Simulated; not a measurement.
# As4Co4B4, PBE: a self-consistent calculation at fixed positions

Program: an electronic-structure code (development build), plane waves with its own PAW datasets. The cell is a known structure type with other elements put in, then strained and with its atoms displaced. It was generated, and needn't be a real material.

## Input

Lengths are in Å, energies in eV and positions fractional. Keys for the starting density, mixing and convergence are left out.

```yaml
crystal:
  lattice:
    - [6.145396, -0.022764, 0.196859]
    - [-0.012982, 3.64026, 0.026847]
    - [0.228437, 0.054628, 6.980314]
  atoms:
    - { symbol: As, position: [0.017284, 0.273287, 0.175296] }
    - { symbol: As, position: [0.495536, 0.670597, 0.680309] }
    - { symbol: As, position: [0.536236, 0.230735, 0.301485] }
    - { symbol: As, position: [0.980802, 0.699183, 0.798897] }
    - { symbol: Co, position: [0.162518, 0.209539, 0.561101] }
    - { symbol: Co, position: [0.387474, 0.770357, 0.045864] }
    - { symbol: Co, position: [0.670173, 0.231253, 0.94646] }
    - { symbol: Co, position: [0.86797, 0.720903, 0.426644] }
    - { symbol: B, position: [0.792181, 0.213571, 0.615132] }
    - { symbol: B, position: [0.723258, 0.749431, 0.109638] }
    - { symbol: B, position: [0.280572, 0.198256, 0.924134] }
    - { symbol: B, position: [0.244317, 0.733929, 0.365174] }
kpoints:
  mp_grid: { grid: [3, 5, 3], shift: [0.0, 0.5, 0.5] }
magnetization:
  spin_polarized: false
scf:
  occupations: { method: fermi_dirac }
  lower_state_search: "off"
hamiltonian:
  pseudopotentials: { kind: paw }
  xc: pbe
basis:
  ecutwfc: 420
```

## Result

- Free energy: -40546.2234 eV per cell, -3378.8519 eV per atom (its zero depends on the PAW datasets)
- Energy extrapolated to zero smearing: -40546.0919 eV per cell
- Valence electrons: 140
- k-points at the start of the run: 23
- Spin: not polarised

Electrons near each atom are the smooth valence density's integral over a sphere (radii in Å: As 1.40, Co 1.39, B 1.15). The spheres may overlap, only waves up to 11 Å⁻¹ are summed, and the values aren't ionic charges.

| Atom | Electrons |
|---|---|
| As 1 | 13.92 |
| As 2 | 13.83 |
| As 3 | 13.92 |
| As 4 | 13.89 |
| Co 5 | 16.59 |
| Co 6 | 17.04 |
| Co 7 | 16.88 |
| Co 8 | 16.68 |
| B 9 | 2.51 |
| B 10 | 2.63 |
| B 11 | 2.63 |
| B 12 | 2.46 |

Long-wave Fourier components of the smooth valence density, as its integral over the cell times exp(-iG·r), in electrons:

| h k l | d, Å | Re | Im |
|---|---|---|---|
| 0 0 1 | 6.969 | 2.10 | -0.80 |
| 1 0 0 | 6.136 | -0.67 | 4.48 |
| 1 0 1 | 4.761 | -14.3 | 4.33 |
| 1 0 -1 | 4.464 | -18.6 | 3.08 |
| 0 1 0 | 3.640 | -3.95 | -1.39 |
| 0 0 2 | 3.484 | 10.1 | -2.14 |
| 0 1 1 | 3.247 | -12.3 | -6.50 |
| 0 1 -1 | 3.206 | 17.2 | 2.76 |
| 1 -1 0 | 3.142 | -2.77 | -2.74 |
| 1 1 0 | 3.119 | -3.01 | -5.40 |
| 1 0 2 | 3.118 | -27.7 | 0.42 |
| 2 0 0 | 3.068 | 22.1 | 0.17 |
| 1 0 -2 | 2.949 | 21.5 | -5.31 |
| 1 1 1 | 2.898 | 25.8 | 2.37 |

This state isn't known to be the ground state.
